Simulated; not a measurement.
# Ge4Ir4Lu4, PBE: a self-consistent calculation at fixed positions

Program: an electronic-structure code (development build), plane waves with its own PAW datasets. The cell is a known structure type with other elements put in, then strained and with its atoms displaced. It was generated, and needn't be a real material.

## Input

Lengths are in Å, energies in eV and positions fractional. Keys for the starting density, mixing and convergence are left out.

```yaml
crystal:
  lattice:
    - [6.573219, -0.022783, 0.046381]
    - [-0.01426, 4.223003, -0.001568]
    - [0.051593, -0.002787, 7.437295]
  atoms:
    - { symbol: Ge, position: [0.789834, 0.234409, 0.609541] }
    - { symbol: Ge, position: [0.719666, 0.727319, 0.106069] }
    - { symbol: Ge, position: [0.296662, 0.255887, 0.882169] }
    - { symbol: Ge, position: [0.205072, 0.749174, 0.388765] }
    - { symbol: Ir, position: [0.1667, 0.268064, 0.564264] }
    - { symbol: Ir, position: [0.344432, 0.747052, 0.072403] }
    - { symbol: Ir, position: [0.653062, 0.24072, 0.94817] }
    - { symbol: Ir, position: [0.830768, 0.767148, 0.443417] }
    - { symbol: Lu, position: [0.508248, 0.247767, 0.304788] }
    - { symbol: Lu, position: [0.996082, 0.752352, 0.799481] }
    - { symbol: Lu, position: [0.012929, 0.245065, 0.200476] }
    - { symbol: Lu, position: [0.500274, 0.757253, 0.693846] }
kpoints:
  mp_grid: { grid: [3, 4, 3], shift: [0.5, 0.0, 0.0] }
magnetization:
  spin_polarized: false
scf:
  occupations: { method: fermi_dirac }
  lower_state_search: "off"
hamiltonian:
  pseudopotentials: { kind: paw }
  xc: pbe
basis:
  ecutwfc: 420
```

## Result

- Free energy: -123860.9272 eV per cell, -10321.7439 eV per atom (its zero depends on the PAW datasets)
- Energy extrapolated to zero smearing: -123860.8591 eV per cell
- Valence electrons: 224
- k-points at the start of the run: 19
- Spin: not polarised

Electrons near each atom are the smooth valence density's integral over a sphere (radii in Å: Ge 1.40, Ir 1.40, Lu 1.40). The spheres may overlap, only waves up to 11 Å⁻¹ are summed, and the values aren't ionic charges.

| Atom | Electrons |
|---|---|
| Ge 1 | 13.53 |
| Ge 2 | 13.51 |
| Ge 3 | 13.49 |
| Ge 4 | 13.52 |
| Ir 5 | 16.24 |
| Ir 6 | 16.19 |
| Ir 7 | 16.25 |
| Ir 8 | 16.26 |
| Lu 9 | 23.05 |
| Lu 10 | 23.01 |
| Lu 11 | 23.02 |
| Lu 12 | 23.03 |

Long-wave Fourier components of the smooth valence density, as its integral over the cell times exp(-iG·r), in electrons:

| h k l | d, Å | Re | Im |
|---|---|---|---|
| 0 0 1 | 7.437 | -2.00 | -0.61 |
| 1 0 0 | 6.573 | -1.67 | 0.33 |
| 1 0 1 | 4.959 | -9.41 | 0.15 |
| 1 0 -1 | 4.891 | -7.99 | -0.16 |
| 0 1 0 | 4.223 | 1.59 | -0.04 |
| 0 0 2 | 3.718 | -19.2 | -3.02 |
| 0 1 -1 | 3.673 | 25.1 | -1.46 |
| 0 1 1 | 3.671 | -28.9 | 0.52 |
| 1 -1 0 | 3.564 | 2.12 | 1.45 |
| 1 1 0 | 3.542 | -1.98 | 4.38 |
| 2 0 0 | 3.286 | 17.5 | -3.01 |
| 1 0 2 | 3.256 | 9.32 | 4.10 |
| 1 -1 1 | 3.224 | -3.40 | -3.41 |
| 1 0 -2 | 3.217 | -13.9 | 3.92 |

This state isn't known to be the ground state.
